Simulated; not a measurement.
# O8As2Y6, r2SCAN: a self-consistent calculation at fixed positions

Program: an electronic-structure code (development build), plane waves with its own PAW datasets. The cell is a known structure type with other elements put in, at an estimated volume. It was generated, and needn't be a real material.

## Input

Lengths are in Å, energies in eV and positions fractional. Keys for the starting density, mixing and convergence are left out.

```yaml
crystal:
  lattice:
    - [5.998411, 0.0, 0.0]
    - [0.0, 6.841315, 0.0]
    - [-1.958521, 0.0, 5.43999]
  atoms:
    - { symbol: O, position: [0.203, 0.103, 0.0] }
    - { symbol: O, position: [0.797, 0.103, 0.5] }
    - { symbol: O, position: [0.797, 0.897, 0.0] }
    - { symbol: O, position: [0.203, 0.897, 0.5] }
    - { symbol: As, position: [0.0, 0.136, 0.25] }
    - { symbol: As, position: [0.0, 0.864, 0.75] }
    - { symbol: O, position: [0.232, 0.342, 0.471] }
    - { symbol: O, position: [0.768, 0.342, 0.029] }
    - { symbol: O, position: [0.768, 0.658, 0.529] }
    - { symbol: O, position: [0.232, 0.658, 0.971] }
    - { symbol: "Y", position: [0.0, 0.619, 0.25] }
    - { symbol: "Y", position: [0.0, 0.381, 0.75] }
    - { symbol: "Y", position: [0.5, 0.874, 0.25] }
    - { symbol: "Y", position: [0.5, 0.126, 0.75] }
    - { symbol: "Y", position: [0.5, 0.394, 0.25] }
    - { symbol: "Y", position: [0.5, 0.606, 0.75] }
kpoints:
  mp_grid: { grid: [3, 3, 4], shift: [0.0, 0.0, 0.5] }
magnetization:
  spin_polarized: false
scf:
  occupations: { method: gaussian, width: 0.0122 }
  lower_state_search: "off"
hamiltonian:
  pseudopotentials: { kind: paw }
  xc: r2scan
basis:
  ecutwfc: 500
```

## Result

- Free energy: -37446.1522 eV per cell, -2340.3845 eV per atom (its zero depends on the PAW datasets)
- Energy extrapolated to zero smearing: -37446.1517 eV per cell
- Valence electrons: 144
- k-points at the start of the run: 12
- Spin: not polarised

Electrons near each atom are the smooth valence density's integral over a sphere (radii in Å: O 0.95, As 1.40, Y 1.40). The spheres may overlap, only waves up to 11 Å⁻¹ are summed, and the values aren't ionic charges.

| Atom | Electrons |
|---|---|
| O 1 | 5.65 |
| O 2 | 5.65 |
| O 3 | 5.65 |
| O 4 | 5.65 |
| As 5 | 14.02 |
| As 6 | 14.02 |
| O 7 | 5.71 |
| O 8 | 5.71 |
| O 9 | 5.71 |
| O 10 | 5.71 |
| Y 11 | 9.04 |
| Y 12 | 9.04 |
| Y 13 | 9.01 |
| Y 14 | 9.01 |
| Y 15 | 9.09 |
| Y 16 | 9.09 |

Long-wave Fourier components of the smooth valence density, as its integral over the cell times exp(-iG·r), in electrons:

| h k l | d, Å | Re | Im |
|---|---|---|---|
| 0 1 0 | 6.841 | 8.34 | 0.00 |
| 1 0 0 | 5.644 | 17.7 | 0.00 |
| 1 1 0 | 4.354 | 9.92 | 0.00 |
| 1 -1 0 | 4.354 | 9.92 | 0.00 |
| 0 1 1 | 4.258 | -9.71 | 0.00 |
| 0 1 -1 | 4.258 | 9.71 | 0.00 |
| 1 1 -1 | 3.938 | 14.4 | 0.00 |
| 1 -1 -1 | 3.938 | -14.4 | 0.00 |
| 0 2 0 | 3.421 | -1.76 | 0.00 |
| 1 1 1 | 3.034 | -4.98 | 0.00 |
| 1 -1 1 | 3.034 | 4.98 | 0.00 |
| 1 2 0 | 2.925 | -3.55 | 0.00 |
| 1 -2 0 | 2.925 | -3.55 | 0.00 |
| 0 2 1 | 2.896 | -6.69 | 0.00 |

This state isn't known to be the ground state.
